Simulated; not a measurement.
# F12Mn2Ba, r2SCAN: a self-consistent calculation at fixed positions

Program: an electronic-structure code (development build), plane waves with its own PAW datasets. The cell is a known structure type with other elements put in, at an estimated volume, with no exact symmetry. It was generated, and needn't be a real material.

## Input

Lengths are in Å, energies in eV and positions fractional. Keys for the starting density, mixing and convergence are left out.

```yaml
crystal:
  lattice:
    - [4.622007, 0.0, 0.0]
    - [-2.142123, 4.296432, 0.0]
    - [-1.452474, -3.03866, 7.435329]
  atoms:
    - { symbol: F, position: [0.297, 0.864, 0.515] }
    - { symbol: Mn, position: [0.898, 0.617, 0.395] }
    - { symbol: Mn, position: [0.578, 0.264, 0.896] }
    - { symbol: F, position: [0.18, 0.017, 0.771] }
    - { symbol: F, position: [0.797, 0.852, 0.515] }
    - { symbol: F, position: [0.477, 0.5, 0.021] }
    - { symbol: F, position: [0.633, 0.482, 0.771] }
    - { symbol: F, position: [0.679, 0.029, 0.771] }
    - { symbol: F, position: [0.999, 0.382, 0.27] }
    - { symbol: F, position: [0.501, 0.37, 0.27] }
    - { symbol: F, position: [0.522, 0.047, 0.021] }
    - { symbol: F, position: [0.953, 0.835, 0.27] }
    - { symbol: F, position: [0.975, 0.511, 0.021] }
    - { symbol: Ba, position: [0.0, 0.0, 0.0] }
    - { symbol: F, position: [0.843, 0.4, 0.515] }
kpoints:
  mp_grid: { grid: [5, 5, 3], shift: [0.0, 0.0, 0.0] }
magnetization:
  spin_polarized: false
scf:
  occupations: { method: fermi_dirac }
  lower_state_search: "off"
hamiltonian:
  pseudopotentials: { kind: paw }
  xc: r2scan
basis:
  ecutwfc: 500
```

## Result

- Free energy: -23478.5413 eV per cell, -1565.2361 eV per atom (its zero depends on the PAW datasets)
- Energy extrapolated to zero smearing: -23478.2845 eV per cell
- Valence electrons: 124
- k-points at the start of the run: 38
- Spin: not polarised

Electrons near each atom are the smooth valence density's integral over a sphere (radii in Å: F 0.96, Mn 1.40, Ba 1.40). The spheres may overlap, only waves up to 11 Å⁻¹ are summed, and the values aren't ionic charges.

| Atom | Electrons |
|---|---|
| F 1 | 6.85 |
| Mn 2 | 21.75 |
| Mn 3 | 21.68 |
| F 4 | 6.95 |
| F 5 | 6.86 |
| F 6 | 6.95 |
| F 7 | 6.92 |
| F 8 | 6.93 |
| F 9 | 6.91 |
| F 10 | 6.92 |
| F 11 | 6.99 |
| F 12 | 6.90 |
| F 13 | 6.97 |
| Ba 14 | 7.92 |
| F 15 | 6.87 |

Long-wave Fourier components of the smooth valence density, as its integral over the cell times exp(-iG·r), in electrons:

| h k l | d, Å | Re | Im |
|---|---|---|---|
| 0 0 1 | 7.435 | 8.17 | -0.84 |
| 0 1 -1 | 4.236 | -6.30 | -40.4 |
| 1 0 -1 | 4.057 | -18.7 | 15.9 |
| 1 -1 0 | 4.001 | -5.62 | -35.8 |
| 0 1 0 | 3.977 | -7.49 | -5.10 |
| 1 0 0 | 3.895 | 3.21 | 24.5 |
| 0 0 2 | 3.718 | 10.9 | 22.9 |
| 1 -1 1 | 3.576 | 2.79 | -0.68 |
| 1 -1 -1 | 3.473 | 1.96 | 3.35 |
| 0 1 -2 | 3.442 | -7.04 | 15.9 |
| 1 0 -2 | 3.300 | 11.3 | 2.30 |
| 0 1 1 | 3.059 | 11.1 | -4.56 |
| 1 0 1 | 3.054 | -21.4 | -22.7 |
| 1 -1 2 | 2.772 | 5.13 | -1.64 |

This state isn't known to be the ground state.
